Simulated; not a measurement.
# GeGa4O8Te, a composed functional: a self-consistent calculation at fixed positions

Program: an electronic-structure code (development build), plane waves with its own PAW datasets. The cell is a crystal's, with a point defect. It was generated, and needn't be a real material.

## Input

Lengths are in Å, energies in eV and positions fractional. Keys for the starting density, mixing and convergence are left out.

```yaml
crystal:
  lattice:
    - [-0.074974, 3.068871, 0.0244]
    - [6.449992, -1.686242, 0.007853]
    - [-0.776148, 1.488752, -8.079385]
  atoms:
    - { symbol: Ge, position: [0.980836, 0.992764, 0.998174] }
    - { symbol: Ga, position: [0.776688, 0.152089, 0.648529] }
    - { symbol: Ga, position: [0.250308, 0.842046, 0.354374] }
    - { symbol: Ga, position: [0.470588, 0.650244, 0.71314] }
    - { symbol: Ga, position: [0.522677, 0.370954, 0.268549] }
    - { symbol: O, position: [0.102208, 0.08981, 0.787104] }
    - { symbol: O, position: [0.837192, 0.886777, 0.214065] }
    - { symbol: O, position: [0.642934, 0.829205, 0.524261] }
    - { symbol: O, position: [0.372395, 0.169302, 0.451769] }
    - { symbol: O, position: [0.414431, 0.799001, 0.934801] }
    - { symbol: O, position: [0.565091, 0.185103, 0.066559] }
    - { symbol: O, position: [0.868981, 0.458249, 0.693441] }
    - { symbol: O, position: [0.064638, 0.501683, 0.297122] }
    - { symbol: Te, position: [0.816644, 0.585643, 0.959449] }
kpoints:
  mp_grid: { grid: [6, 3, 3], shift: [0.5, 0.5, 0.5] }
magnetization:
  spin_polarized: false
scf:
  occupations: { method: fermi_dirac }
  lower_state_search: "off"
hamiltonian:
  pseudopotentials: { kind: paw }
  xc:
    exchange: { pbe: { weight: 1.0, kappa: 1.235, mu: 0.1134 } }
    correlation: pbe
basis:
  ecutwfc: 420
```

## Result

- Free energy: -30528.8412 eV per cell, -2180.6315 eV per atom (its zero depends on the PAW datasets)
- Energy extrapolated to zero smearing: -30528.8168 eV per cell
- Valence electrons: 130
- k-points at the start of the run: 27
- Spin: not polarised

Electrons near each atom are the smooth valence density's integral over a sphere (radii in Å: Ge 1.40, Ga 1.40, O 0.95, Te 1.40). The spheres may overlap, only waves up to 11 Å⁻¹ are summed, and the values aren't ionic charges.

| Atom | Electrons |
|---|---|
| Ge 1 | 13.97 |
| Ga 2 | 12.58 |
| Ga 3 | 12.50 |
| Ga 4 | 12.80 |
| Ga 5 | 13.36 |
| O 6 | 5.75 |
| O 7 | 5.71 |
| O 8 | 5.64 |
| O 9 | 5.58 |
| O 10 | 5.88 |
| O 11 | 5.68 |
| O 12 | 5.72 |
| O 13 | 5.82 |
| Te 14 | 14.58 |

Long-wave Fourier components of the smooth valence density, as its integral over the cell times exp(-iG·r), in electrons:

| h k l | d, Å | Re | Im |
|---|---|---|---|
| 0 0 1 | 8.088 | 6.57 | 2.69 |
| 0 1 0 | 6.378 | 6.12 | 8.27 |
| 0 1 -1 | 5.256 | 2.00 | 7.19 |
| 0 1 1 | 4.793 | -2.49 | 5.08 |
| 0 0 2 | 4.044 | -5.02 | 4.74 |
| 0 1 -2 | 3.572 | 32.3 | 8.83 |
| 0 1 2 | 3.278 | 3.85 | 3.55 |
| 0 2 0 | 3.189 | 3.85 | -5.78 |
| 0 2 -1 | 3.067 | -19.8 | -7.71 |
| 1 -1 1 | 2.968 | -7.44 | -9.05 |
| 1 -1 0 | 2.960 | 3.04 | -6.13 |
| 1 0 0 | 2.920 | -3.57 | 11.3 |
| 1 0 1 | 2.882 | 1.02 | 11.6 |
| 0 2 1 | 2.876 | 48.5 | -7.26 |

This state isn't known to be the ground state.
